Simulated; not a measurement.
# Cu4Sc4O8, a composed functional: a self-consistent calculation at fixed positions

Program: an electronic-structure code (development build), plane waves with its own PAW datasets. The cell is a slab in vacuum. It was generated, and needn't be a real material.

## Input

Lengths are in Å, energies in eV and positions fractional. Keys for the starting density, mixing and convergence are left out.

```yaml
crystal:
  lattice:
    - [11.821262, 0.0, 0.0]
    - [-1.352569, 5.474056, 0.0]
    - [0.0, 0.0, 19.91101234]
  atoms:
    - { symbol: Cu, position: [0.763662, 0.188766, 0.49885416] }
    - { symbol: Cu, position: [0.776299, 0.700034, 0.57310056] }
    - { symbol: Cu, position: [0.245439, 0.126063, 0.45370451] }
    - { symbol: Cu, position: [0.273965, 0.640932, 0.52603389] }
    - { symbol: Sc, position: [0.01063, 0.659904, 0.48255389] }
    - { symbol: Sc, position: [0.018911, 0.153678, 0.55185206] }
    - { symbol: Sc, position: [0.500681, 0.909809, 0.43102721] }
    - { symbol: Sc, position: [0.526539, 0.418474, 0.51717915] }
    - { symbol: O, position: [0.933392, 0.28108, 0.48242987] }
    - { symbol: O, position: [0.938706, 0.765393, 0.56258597] }
    - { symbol: O, position: [0.412611, 0.19272, 0.43924882] }
    - { symbol: O, position: [0.433179, 0.705845, 0.52761477] }
    - { symbol: O, position: [0.594995, 0.628009, 0.42689944] }
    - { symbol: O, position: [0.610017, 0.121755, 0.50371297] }
    - { symbol: O, position: [0.088629, 0.050875, 0.4596501] }
    - { symbol: O, position: [0.114477, 0.556234, 0.54651545] }
kpoints:
  mp_grid: { grid: [2, 4, 1], shift: [0.5, 0.0, 0.0] }
magnetization:
  spin_polarized: false
scf:
  occupations: { method: fermi_dirac }
  lower_state_search: "off"
hamiltonian:
  pseudopotentials: { kind: paw }
  xc: { exchange: r2scan, correlation: pbe }
efield:
  axis: 3
  dipole_correction: true
basis:
  ecutwfc: 500
```

## Result

- Free energy: -39637.7901 eV per cell, -2477.3619 eV per atom (its zero depends on the PAW datasets)
- Energy extrapolated to zero smearing: -39637.7230 eV per cell
- Valence electrons: 168
- k-points at the start of the run: 4
- Spin: not polarised

Electrons near each atom are the smooth valence density's integral over a sphere (radii in Å: Cu 1.40, Sc 1.40, O 0.95). The spheres may overlap, only waves up to 11 Å⁻¹ are summed, and the values aren't ionic charges.

| Atom | Electrons |
|---|---|
| Cu 1 | 18.83 |
| Cu 2 | 18.33 |
| Cu 3 | 18.80 |
| Cu 4 | 18.87 |
| Sc 5 | 9.93 |
| Sc 6 | 9.70 |
| Sc 7 | 9.50 |
| Sc 8 | 9.44 |
| O 9 | 5.72 |
| O 10 | 5.73 |
| O 11 | 5.65 |
| O 12 | 5.66 |
| O 13 | 5.55 |
| O 14 | 5.73 |
| O 15 | 5.69 |
| O 16 | 5.72 |

Long-wave Fourier components of the smooth valence density, as its integral over the cell times exp(-iG·r), in electrons:

| h k l | d, Å | Re | Im |
|---|---|---|---|
| 0 0 1 | 19.911 | -160 | 2.86 |
| 1 0 0 | 11.476 | 2.82 | -1.05 |
| 0 0 2 | 9.956 | 137 | -5.20 |
| 1 0 1 | 9.943 | -12.7 | 12.4 |
| 1 0 -1 | 9.943 | 6.56 | -8.69 |
| 1 0 2 | 7.520 | 20.6 | -22.2 |
| 1 0 -2 | 7.520 | -13.4 | 14.3 |
| 0 0 3 | 6.637 | -104 | 6.66 |
| 1 0 3 | 5.745 | -24.5 | 27.1 |
| 1 0 -3 | 5.745 | 16.5 | -14.8 |
| 2 0 0 | 5.738 | -12.2 | 2.28 |
| 2 0 1 | 5.514 | 7.25 | -8.38 |
| 2 0 -1 | 5.514 | 16.6 | 4.31 |
| 1 -1 0 | 5.478 | 0.98 | 0.73 |

This state isn't known to be the ground state.
